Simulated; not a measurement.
# As4Pd2Nd2, PBE: a self-consistent calculation at fixed positions

Program: an electronic-structure code (development build), plane waves with its own PAW datasets. The cell is a known structure type with other elements put in, then strained and with its atoms displaced. It was generated, and needn't be a real material.

## Input

Lengths are in Å, energies in eV and positions fractional. Keys for the starting density, mixing and convergence are left out.

```yaml
crystal:
  lattice:
    - [3.920869, -0.004651, 0.023559]
    - [-0.004697, 3.924647, 0.027189]
    - [0.061663, 0.070469, 10.20206]
  atoms:
    - { symbol: As, position: [0.257189, 0.278731, 0.192203], spin: 0.0 }
    - { symbol: As, position: [0.722325, 0.778579, 0.831055], spin: 0.0 }
    - { symbol: Pd, position: [0.218825, 0.721216, 0.971926], spin: 1.0 }
    - { symbol: Pd, position: [0.755718, 0.224358, 0.002857], spin: -1.0 }
    - { symbol: Nd, position: [0.247479, 0.238446, 0.707463], spin: 3.0 }
    - { symbol: Nd, position: [0.759608, 0.74302, 0.278113], spin: -3.0 }
    - { symbol: As, position: [0.26568, 0.760087, 0.491114], spin: 0.0 }
    - { symbol: As, position: [0.770313, 0.249567, 0.492066], spin: 0.0 }
kpoints:
  mp_grid: { grid: [5, 5, 2], shift: [0.5, 0.5, 0.5] }
magnetization:
  spin_polarized: true
scf:
  occupations: { method: fermi_dirac }
hamiltonian:
  pseudopotentials: { kind: paw }
  xc: pbe
basis:
  ecutwfc: 420
```

## Result

- Free energy: -48038.2488 eV per cell, -6004.7811 eV per atom (its zero depends on the PAW datasets)
- Energy extrapolated to zero smearing: -48038.0749 eV per cell
- Valence electrons: 124
- k-points at the start of the run: 25
- Spin: collinear
- Total spin moment of the cell: about 0.3 μB

Electrons near each atom are the smooth valence density's integral over a sphere (radii in Å: As 1.40, Pd 1.40, Nd 1.40). The spheres may overlap, only waves up to 11 Å⁻¹ are summed, and the values aren't ionic charges. The spin moments are the program's own, from other spheres that don't overlap.

| Atom | Electrons | Spin moment, μB |
|---|---|---|
| As 1 | 14.14 | 0.06 |
| As 2 | 14.34 | -0.01 |
| Pd 3 | 17.40 | 0.03 |
| Pd 4 | 17.31 | 0.03 |
| Nd 5 | 11.65 | 3.11 |
| Nd 6 | 11.69 | -2.97 |
| As 7 | 14.14 | 0.00 |
| As 8 | 14.14 | 0.00 |

Long-wave Fourier components of the smooth valence density, as its integral over the cell times exp(-iG·r), in electrons:

| h k l | d, Å | Re | Im |
|---|---|---|---|
| 0 0 1 | 10.201 | 12.0 | 0.02 |
| 0 0 2 | 5.100 | 20.1 | 8.14 |
| 0 1 0 | 3.924 | 0.76 | -0.08 |
| 1 0 0 | 3.921 | 1.64 | 0.00 |
| 0 1 1 | 3.680 | -7.42 | 6.06 |
| 1 0 1 | 3.675 | -0.43 | 1.43 |
| 0 1 -1 | 3.646 | 5.89 | -2.18 |
| 1 0 -1 | 3.645 | 3.39 | 3.74 |
| 0 0 3 | 3.400 | -8.76 | 8.29 |
| 0 1 2 | 3.131 | -25.1 | 2.57 |
| 1 0 2 | 3.127 | -13.0 | 2.47 |
| 1 0 -2 | 3.090 | 20.3 | 3.07 |
| 0 1 -2 | 3.090 | 26.5 | -0.77 |
| 1 -1 0 | 2.777 | -10.5 | 7.20 |

This state isn't known to be the ground state. An open f shell has many self-consistent states, and a run often ends in a higher one.
